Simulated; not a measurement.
# Se2CeRb, r2SCAN +U: a self-consistent calculation at fixed positions

Program: an electronic-structure code (development build), plane waves with its own PAW datasets. The cell is strained, with displaced atoms. It was generated, and needn't be a real material.

## Input

Lengths are in Å, energies in eV and positions fractional. Keys for the starting density, mixing and convergence are left out.

```yaml
crystal:
  lattice:
    - [2.169981, 3.83445, 0.009786]
    - [-2.218096, 3.86223, -0.126346]
    - [-1.957388, 1.175714, 7.868852]
  atoms:
    - { symbol: Se, position: [0.222511, 0.533294, 0.697903] }
    - { symbol: Se, position: [0.773801, 0.468877, 0.299212] }
    - { symbol: Ce, position: [0.496384, 0.99958, 0.506985] }
    - { symbol: Rb, position: [0.989664, 0.009207, 0.991051] }
kpoints:
  mp_grid: { grid: [5, 5, 3], shift: [0.5, 0.0, 0.5] }
magnetization:
  spin_polarized: true
scf:
  occupations: { method: fermi_dirac }
hamiltonian:
  pseudopotentials: { kind: paw }
  xc: r2scan
  hubbard:
    projectors: all-electron-ortho-atomic
    sites: [{ species: Ce, l: f, u_eff: 5.57 }]
basis:
  ecutwfc: 500
```

## Result

- Free energy: -20831.5519 eV per cell, -5207.8880 eV per atom (its zero depends on the PAW datasets)
- Energy extrapolated to zero smearing: -20831.5519 eV per cell
- Valence electrons: 53
- k-points at the start of the run: 38
- Spin: collinear
- Total spin moment of the cell: about 1.0 μB

Electrons near each atom are the smooth valence density's integral over a sphere (radii in Å: Se 1.40, Ce 1.40, Rb 1.40). The spheres may overlap, only waves up to 11 Å⁻¹ are summed, and the values aren't ionic charges. The spin moments are the program's own, from other spheres that don't overlap.

| Atom | Electrons | Spin moment, μB |
|---|---|---|
| Se 1 | 15.17 | -0.01 |
| Se 2 | 15.11 | -0.01 |
| Ce 3 | 9.20 | 0.99 |
| Rb 4 | 7.46 | 0.00 |

Eigenvalues of the Hubbard occupation matrices (spin up; spin down):

- Ce 3 4f: 0.00 0.00 0.00 0.01 0.01 0.02 1.00; 0.00 0.00 0.00 0.00 0.01 0.01 0.01

Long-wave Fourier components of the smooth valence density, as its integral over the cell times exp(-iG·r), in electrons:

| h k l | d, Å | Re | Im |
|---|---|---|---|
| 0 0 1 | 7.942 | -11.8 | 0.76 |
| 0 0 2 | 3.971 | -8.56 | -0.33 |
| 1 1 0 | 3.816 | 0.16 | -0.11 |
| 1 0 0 | 3.765 | 3.17 | 0.24 |
| 0 1 1 | 3.738 | 2.08 | 0.24 |
| 0 1 0 | 3.717 | -13.0 | -0.13 |
| 1 1 1 | 3.629 | -12.5 | -0.11 |
| 1 0 -1 | 3.571 | -13.1 | 0.37 |
| 1 1 -1 | 3.276 | 31.6 | 0.04 |
| 1 0 1 | 3.254 | 30.2 | 0.87 |
| 0 1 2 | 3.123 | 29.6 | 0.06 |
| 0 1 -1 | 3.088 | 10.6 | -0.89 |
| 1 1 2 | 2.951 | 11.8 | 1.04 |
| 1 0 -2 | 2.912 | 9.52 | -0.73 |

This state isn't known to be the ground state. An open f shell has many self-consistent states, and a run often ends in a higher one.
